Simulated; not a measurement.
# LuBi2O4Br, r2SCAN: a self-consistent calculation at fixed positions

Program: an electronic-structure code (development build), plane waves with its own PAW datasets. The cell is disordered. It was generated, and needn't be a real material.

## Input

Lengths are in Å, energies in eV and positions fractional. Keys for the starting density, mixing and convergence are left out.

```yaml
crystal:
  lattice:
    - [4.980334, -0.582812, 1.008729]
    - [0.754602, 5.203673, 1.090227]
    - [-0.502437, 0.031789, 5.003189]
  atoms:
    - { symbol: Lu, position: [0.859111, 0.97361, 0.899112] }
    - { symbol: Bi, position: [0.199178, 0.437513, 0.976446] }
    - { symbol: Bi, position: [0.626545, 0.306229, 0.35046] }
    - { symbol: O, position: [0.780395, 0.709754, 0.411813] }
    - { symbol: O, position: [0.1177, 0.156438, 0.414303] }
    - { symbol: O, position: [0.254824, 0.783268, 0.222741] }
    - { symbol: O, position: [0.670079, 0.488322, 0.864243] }
    - { symbol: Br, position: [0.400128, 0.852633, 0.609302] }
kpoints:
  mp_grid: { grid: [4, 4, 4], shift: [0.0, 0.0, 0.0] }
magnetization:
  spin_polarized: false
scf:
  occupations: { method: fermi_dirac }
  lower_state_search: "off"
hamiltonian:
  pseudopotentials: { kind: paw }
  xc: r2scan
basis:
  ecutwfc: 500
```

## Result

- Free energy: -44623.6938 eV per cell, -5577.9617 eV per atom (its zero depends on the PAW datasets)
- Energy extrapolated to zero smearing: -44623.6241 eV per cell
- Valence electrons: 86
- k-points at the start of the run: 36
- Spin: not polarised

Electrons near each atom are the smooth valence density's integral over a sphere (radii in Å: Lu 1.40, Bi 1.40, O 0.95, Br 1.40). The spheres may overlap, only waves up to 11 Å⁻¹ are summed, and the values aren't ionic charges.

| Atom | Electrons |
|---|---|
| Lu 1 | 22.58 |
| Bi 2 | 12.72 |
| Bi 3 | 12.70 |
| O 4 | 5.46 |
| O 5 | 5.50 |
| O 6 | 5.43 |
| O 7 | 5.50 |
| Br 8 | 6.22 |

Long-wave Fourier components of the smooth valence density, as its integral over the cell times exp(-iG·r), in electrons:

| h k l | d, Å | Re | Im |
|---|---|---|---|
| 0 1 0 | 5.262 | 6.67 | -1.94 |
| 1 0 0 | 5.084 | 7.25 | 11.7 |
| 0 0 1 | 4.914 | 12.8 | 1.11 |
| 0 1 1 | 3.987 | -3.26 | 10.6 |
| 1 1 0 | 3.748 | 13.7 | 13.2 |
| 1 0 1 | 3.698 | 5.42 | 8.20 |
| 1 -1 0 | 3.571 | 13.6 | 7.92 |
| 1 0 -1 | 3.389 | 20.1 | -4.97 |
| 1 1 1 | 3.315 | -1.63 | 19.2 |
| 0 1 -1 | 3.294 | 6.69 | -5.72 |
| 1 -1 -1 | 2.985 | 20.4 | 8.21 |
| 1 -1 1 | 2.801 | -3.72 | 26.8 |
| 1 1 -1 | 2.730 | 10.3 | 18.7 |
| 0 2 0 | 2.631 | 9.07 | 12.9 |

This state isn't known to be the ground state.
